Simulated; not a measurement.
# Ni5Tb, PBE: a self-consistent calculation at fixed positions

Program: an electronic-structure code (development build), plane waves with its own PAW datasets. The cell is strained, with displaced atoms. It was generated, and needn't be a real material.

## Input

Lengths are in Å, energies in eV and positions fractional. Keys for the starting density, mixing and convergence are left out.

```yaml
crystal:
  lattice:
    - [5.023727, -0.030844, 0.047735]
    - [-2.538576, 4.434084, -0.074758]
    - [0.038683, -0.047621, 3.894076]
  atoms:
    - { symbol: Ni, position: [0.506427, 0.005324, 0.503454] }
    - { symbol: Ni, position: [0.501314, 0.491548, 0.505511] }
    - { symbol: Ni, position: [0.001497, 0.506521, 0.503678] }
    - { symbol: Ni, position: [0.324605, 0.666424, 0.002477] }
    - { symbol: Ni, position: [0.67344, 0.335565, 0.01104] }
    - { symbol: Tb, position: [0.003866, 0.002971, 0.989502] }
kpoints:
  mp_grid: { grid: [4, 4, 5], shift: [0.0, 0.5, 0.0] }
magnetization:
  spin_polarized: false
scf:
  occupations: { method: fermi_dirac }
  lower_state_search: "off"
hamiltonian:
  pseudopotentials: { kind: paw }
  xc: pbe
basis:
  ecutwfc: 420
```

## Result

- Free energy: -39138.7578 eV per cell, -6523.1263 eV per atom (its zero depends on the PAW datasets)
- Energy extrapolated to zero smearing: -39138.2022 eV per cell
- Valence electrons: 109
- k-points at the start of the run: 40
- Spin: not polarised

Electrons near each atom are the smooth valence density's integral over a sphere (radii in Å: Ni 1.38, Tb 1.40). The spheres may overlap, only waves up to 11 Å⁻¹ are summed, and the values aren't ionic charges.

| Atom | Electrons |
|---|---|
| Ni 1 | 17.79 |
| Ni 2 | 17.79 |
| Ni 3 | 17.82 |
| Ni 4 | 17.78 |
| Ni 5 | 17.82 |
| Tb 6 | 16.91 |

Long-wave Fourier components of the smooth valence density, as its integral over the cell times exp(-iG·r), in electrons:

| h k l | d, Å | Re | Im |
|---|---|---|---|
| 0 1 0 | 4.418 | -16.9 | -0.89 |
| 1 -1 0 | 4.389 | -17.8 | -1.64 |
| 1 0 0 | 4.344 | -15.3 | 0.17 |
| 0 0 1 | 3.893 | -1.32 | 0.83 |
| 0 1 -1 | 2.955 | 11.9 | -0.34 |
| 1 -1 1 | 2.954 | 9.97 | 2.17 |
| 1 0 1 | 2.906 | 13.1 | -0.08 |
| 1 0 -1 | 2.892 | 11.8 | -1.73 |
| 0 1 1 | 2.887 | 10.5 | 1.35 |
| 1 -1 -1 | 2.872 | 10.9 | -0.27 |
| 1 -2 0 | 2.554 | 22.5 | 2.59 |
| 1 1 0 | 2.527 | 22.3 | 1.66 |
| 2 -1 0 | 2.511 | 22.1 | 0.17 |
| 0 2 0 | 2.209 | 31.4 | -0.67 |

This state isn't known to be the ground state.
